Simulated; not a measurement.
# NaBeH3TlLi, r2SCAN: a self-consistent calculation at fixed positions

Program: an electronic-structure code (development build), plane waves with its own PAW datasets. The cell is a stack of two films. It was generated, and needn't be a real material.

## Input

Lengths are in Å, energies in eV and positions fractional. Keys for the starting density, mixing and convergence are left out.

```yaml
crystal:
  lattice:
    - [3.335882, -0.031516, -0.067075]
    - [0.031516, -3.321956, -0.079889]
    - [-0.153253, 0.182532, 7.665947]
  atoms:
    - { symbol: Na, position: [0.813049, 0.024486, 0.289544] }
    - { symbol: Be, position: [0.28837, 0.600989, 0.062432] }
    - { symbol: H, position: [0.318022, 0.044812, 0.097994] }
    - { symbol: H, position: [0.860985, 0.567552, 0.099744] }
    - { symbol: H, position: [0.344065, 0.545765, 0.29264] }
    - { symbol: Tl, position: [0.867358, 0.331976, 0.817348] }
    - { symbol: Li, position: [0.428361, 0.855011, 0.603318] }
kpoints:
  mp_grid: { grid: [5, 5, 3], shift: [0.5, 0.5, 0.5] }
magnetization:
  spin_polarized: false
scf:
  occupations: { method: fermi_dirac, width: 0.014 }
  lower_state_search: "off"
hamiltonian:
  pseudopotentials: { kind: paw }
  xc: r2scan
basis:
  ecutwfc: 500
```

## Result

- Free energy: -13292.2718 eV per cell, -1898.8960 eV per atom (its zero depends on the PAW datasets)
- Energy extrapolated to zero smearing: -13292.2710 eV per cell
- Valence electrons: 30
- k-points at the start of the run: 38
- Spin: not polarised

Electrons near each atom are the smooth valence density's integral over a sphere (radii in Å: Na 1.40, Be 1.31, H 0.66, Tl 1.40, Li 1.40). The spheres may overlap, only waves up to 11 Å⁻¹ are summed, and the values aren't ionic charges.

| Atom | Electrons |
|---|---|
| Na 1 | 8.40 |
| Be 2 | 2.14 |
| H 3 | 0.71 |
| H 4 | 0.71 |
| H 5 | 0.63 |
| Tl 6 | 11.39 |
| Li 7 | 2.61 |

Long-wave Fourier components of the smooth valence density, as its integral over the cell times exp(-iG·r), in electrons:

| h k l | d, Å | Re | Im |
|---|---|---|---|
| 0 0 1 | 7.655 | 3.44 | 1.40 |
| 0 0 2 | 3.827 | -11.3 | 6.08 |
| 1 0 0 | 3.333 | 5.67 | 9.75 |
| 0 1 0 | 3.319 | 2.99 | -5.42 |
| 1 0 -1 | 3.101 | 2.04 | -0.45 |
| 0 1 -1 | 3.099 | -8.33 | 5.06 |
| 1 0 1 | 3.013 | 3.57 | 1.84 |
| 0 1 1 | 2.994 | 0.09 | -10.9 |
| 0 1 -2 | 2.568 | -8.48 | 4.99 |
| 1 0 -2 | 2.564 | 1.80 | -13.0 |
| 0 0 3 | 2.552 | -0.35 | 3.30 |
| 1 0 2 | 2.466 | -10.8 | -2.69 |
| 0 1 2 | 2.451 | 2.35 | 3.80 |
| 1 1 0 | 2.373 | 4.04 | -1.49 |

This state isn't known to be the ground state.
